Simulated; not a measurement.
# Tl4Zn2F8, PBE: a self-consistent calculation at fixed positions

Program: an electronic-structure code (development build), plane waves with its own PAW datasets. The cell is a known structure type with other elements put in, then strained and with its atoms displaced. It was generated, and needn't be a real material.

## Input

Lengths are in Å, energies in eV and positions fractional. Keys for the starting density, mixing and convergence are left out.

```yaml
crystal:
  lattice:
    - [6.003888, 0.005856, -0.00038]
    - [0.006093, 6.283003, -0.033856]
    - [2.249635, -0.035448, 6.962118]
  atoms:
    - { symbol: Tl, position: [0.243114, 0.529982, 0.430553] }
    - { symbol: Tl, position: [0.726974, 0.028157, 0.53843] }
    - { symbol: Zn, position: [0.698798, 0.516302, 0.837972] }
    - { symbol: Zn, position: [0.234229, 0.953272, 0.199515] }
    - { symbol: F, position: [0.96978, 0.225557, 0.269964] }
    - { symbol: F, position: [0.982281, 0.746922, 0.743811] }
    - { symbol: F, position: [0.051214, 0.197665, 0.742924] }
    - { symbol: F, position: [0.96997, 0.739935, 0.260415] }
    - { symbol: Tl, position: [0.307462, 0.465197, 0.939179] }
    - { symbol: Tl, position: [0.797409, 0.99907, 0.039936] }
    - { symbol: F, position: [0.595677, 0.453442, 0.596948] }
    - { symbol: F, position: [0.449119, 0.962752, 0.415076] }
    - { symbol: F, position: [0.580601, 0.442563, 0.092986] }
    - { symbol: F, position: [0.402741, 0.923738, 0.866902] }
kpoints:
  mp_grid: { grid: [3, 3, 3], shift: [0.5, 0.0, 0.5] }
magnetization:
  spin_polarized: false
scf:
  occupations: { method: fermi_dirac }
  lower_state_search: "off"
hamiltonian:
  pseudopotentials: { kind: paw }
  xc: pbe
basis:
  ecutwfc: 420
```

## Result

- Free energy: -58880.7004 eV per cell, -4205.7643 eV per atom (its zero depends on the PAW datasets)
- Energy extrapolated to zero smearing: -58880.6967 eV per cell
- Valence electrons: 132
- k-points at the start of the run: 14
- Spin: not polarised

Electrons near each atom are the smooth valence density's integral over a sphere (radii in Å: Tl 1.40, Zn 1.40, F 0.96). The spheres may overlap, only waves up to 11 Å⁻¹ are summed, and the values aren't ionic charges.

| Atom | Electrons |
|---|---|
| Tl 1 | 11.11 |
| Tl 2 | 11.23 |
| Zn 3 | 11.53 |
| Zn 4 | 10.85 |
| F 5 | 6.63 |
| F 6 | 6.61 |
| F 7 | 6.59 |
| F 8 | 6.64 |
| Tl 9 | 11.30 |
| Tl 10 | 11.14 |
| F 11 | 6.63 |
| F 12 | 6.65 |
| F 13 | 6.72 |
| F 14 | 6.58 |

Long-wave Fourier components of the smooth valence density, as its integral over the cell times exp(-iG·r), in electrons:

| h k l | d, Å | Re | Im |
|---|---|---|---|
| 0 0 1 | 6.962 | 6.10 | 0.20 |
| 0 1 0 | 6.283 | 2.46 | 2.77 |
| 1 0 0 | 5.713 | -0.96 | 1.89 |
| 1 0 1 | 5.284 | -14.6 | -6.53 |
| 0 1 -1 | 4.689 | -5.96 | 15.0 |
| 0 1 1 | 4.639 | -1.95 | -14.3 |
| 1 1 0 | 4.238 | 15.0 | 6.04 |
| 1 -1 0 | 4.216 | 5.31 | 3.53 |
| 1 -1 1 | 4.051 | 15.4 | 0.14 |
| 1 1 1 | 4.037 | 10.4 | -10.4 |
| 1 0 -1 | 3.871 | 10.8 | 6.90 |
| 1 0 2 | 3.487 | -12.9 | 2.73 |
| 0 0 2 | 3.481 | -3.22 | 8.05 |
| 1 1 -1 | 3.310 | 3.45 | -4.15 |

This state isn't known to be the ground state.
